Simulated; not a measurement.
# Hf, a composed functional: a self-consistent calculation at fixed positions

Program: an electronic-structure code (development build), plane waves with its own PAW datasets. The system is an isolated atom, molecule or cluster in a periodic box.

## Input

Lengths are in Å, energies in eV and positions fractional. Keys for the starting density, mixing and convergence are left out.

```yaml
crystal:
  lattice:
    - [7.960203, 0.0, 0.0]
    - [0.0, 7.960203, 0.0]
    - [0.0, 0.0, 7.960203]
  atoms:
    - { symbol: Hf, position: [0.5, 0.5, 0.5], spin: 2.0 }
kpoints:
  mp_grid: { grid: [1, 1, 1], shift: [0, 0, 0] }
magnetization:
  spin_polarized: true
scf:
  occupations: { method: fermi_dirac }
hamiltonian:
  pseudopotentials: { kind: paw }
  xc: { exchange: pbe, correlation: pbe, exx: { coeff: 0.248 } }
basis:
  ecutwfc: 420
```

## Result

- Free energy: -15713.3293 eV per cell, -15713.3293 eV per atom (its zero depends on the PAW datasets)
- Energy extrapolated to zero smearing: -15713.3293 eV per cell
- Valence electrons: 26
- k-points at the start of the run: 1
- Spin: collinear
- Total spin moment of the cell: about 2.0 μB

Electrons near each atom are the smooth valence density's integral over a sphere (radii in Å: Hf 1.40). The spheres may overlap, only waves up to 11 Å⁻¹ are summed, and the values aren't ionic charges. The spin moments are the program's own, from other spheres that don't overlap.

| Atom | Electrons | Spin moment, μB |
|---|---|---|
| Hf 1 | 23.68 | 2.00 |

Long-wave Fourier components of the smooth valence density, as its integral over the cell times exp(-iG·r), in electrons:

| h k l | d, Å | Re | Im |
|---|---|---|---|
| 0 0 1 | 7.960 | -24.1 | 0.00 |
| 0 1 0 | 7.960 | -24.1 | 0.00 |
| 1 0 0 | 7.960 | -24.1 | 0.00 |
| 0 1 1 | 5.629 | 22.5 | 0.00 |
| 0 1 -1 | 5.629 | 22.5 | 0.00 |
| 1 0 1 | 5.629 | 22.5 | 0.00 |
| 1 0 -1 | 5.629 | 22.5 | 0.00 |
| 1 1 0 | 5.629 | 22.5 | 0.00 |
| 1 -1 0 | 5.629 | 22.5 | 0.00 |
| 1 1 1 | 4.596 | -21.2 | 0.00 |
| 1 1 -1 | 4.596 | -21.2 | 0.00 |
| 1 -1 1 | 4.596 | -21.2 | 0.00 |
| 1 -1 -1 | 4.596 | -21.2 | 0.00 |
| 0 0 2 | 3.980 | 20.2 | 0.00 |

This state isn't known to be the ground state.
